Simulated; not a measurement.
# Ni2O5Cl2Sc3, PBE: a self-consistent calculation at fixed positions

Program: an electronic-structure code (development build), plane waves with its own PAW datasets. The cell is a crystal's, with a point defect. It was generated, and needn't be a real material.

## Input

Lengths are in Å, energies in eV and positions fractional. Keys for the starting density, mixing and convergence are left out.

```yaml
crystal:
  lattice:
    - [-0.00279, 3.474119, 0.042719]
    - [3.510748, -0.00279, 0.034373]
    - [1.645247, 1.600532, -11.123271]
  atoms:
    - { symbol: Ni, position: [0.92834, 0.959375, 0.152283] }
    - { symbol: O, position: [0.078178, 0.077928, 0.844592] }
    - { symbol: O, position: [0.004114, 0.004346, 0.006369] }
    - { symbol: O, position: [0.403288, 0.893419, 0.175682] }
    - { symbol: O, position: [0.927147, 0.42513, 0.171807] }
    - { symbol: O, position: [0.618217, 0.083529, 0.822921] }
    - { symbol: Ni, position: [0.07162, 0.587828, 0.821338] }
    - { symbol: Cl, position: [0.801745, 0.773004, 0.406082] }
    - { symbol: Cl, position: [0.224668, 0.21517, 0.585518] }
    - { symbol: Sc, position: [0.483856, 0.504643, 0.998329] }
    - { symbol: Sc, position: [0.311746, 0.346601, 0.314272] }
    - { symbol: Sc, position: [0.651463, 0.639751, 0.689299] }
kpoints:
  mp_grid: { grid: [5, 5, 2], shift: [0.5, 0.0, 0.5] }
magnetization:
  spin_polarized: false
scf:
  occupations: { method: fermi_dirac }
  lower_state_search: "off"
hamiltonian:
  pseudopotentials: { kind: paw }
  xc: pbe
total_charge: -1
basis:
  ecutwfc: 420
```

## Result

- Free energy: -23066.9259 eV per cell, -1922.2438 eV per atom (its zero depends on the PAW datasets)
- Energy extrapolated to zero smearing: -23066.7882 eV per cell
- Valence electrons: 114
- k-points at the start of the run: 25
- Spin: not polarised

Electrons near each atom are the smooth valence density's integral over a sphere (radii in Å: Ni 1.38, O 0.95, Cl 1.28, Sc 1.40). The spheres may overlap, only waves up to 11 Å⁻¹ are summed, and the values aren't ionic charges.

| Atom | Electrons |
|---|---|
| Ni 1 | 20.77 |
| O 2 | 5.79 |
| O 3 | 5.85 |
| O 4 | 5.86 |
| O 5 | 5.89 |
| O 6 | 5.65 |
| Ni 7 | 19.03 |
| Cl 8 | 6.40 |
| Cl 9 | 6.37 |
| Sc 10 | 9.58 |
| Sc 11 | 9.78 |
| Sc 12 | 10.06 |

Long-wave Fourier components of the smooth valence density, as its integral over the cell times exp(-iG·r), in electrons:

| h k l | d, Å | Re | Im |
|---|---|---|---|
| 0 0 1 | 11.158 | 26.2 | 0.88 |
| 0 0 2 | 5.579 | -21.0 | -1.93 |
| 0 0 3 | 3.719 | -21.0 | -6.69 |
| 0 1 0 | 3.478 | -0.22 | 7.36 |
| 0 1 1 | 3.457 | 0.91 | -11.9 |
| 1 0 0 | 3.445 | 20.0 | -1.55 |
| 1 0 1 | 3.419 | 14.9 | -0.21 |
| 0 1 -1 | 3.199 | 11.3 | 19.0 |
| 1 0 -1 | 3.177 | 10.5 | 1.47 |
| 0 1 2 | 3.151 | 6.25 | -19.6 |
| 1 0 2 | 3.118 | 2.94 | -0.14 |
| 0 0 4 | 2.789 | -13.5 | -4.21 |
| 0 1 -2 | 2.786 | 0.54 | 10.3 |
| 1 0 -2 | 2.774 | -18.5 | 0.87 |

This state isn't known to be the ground state.
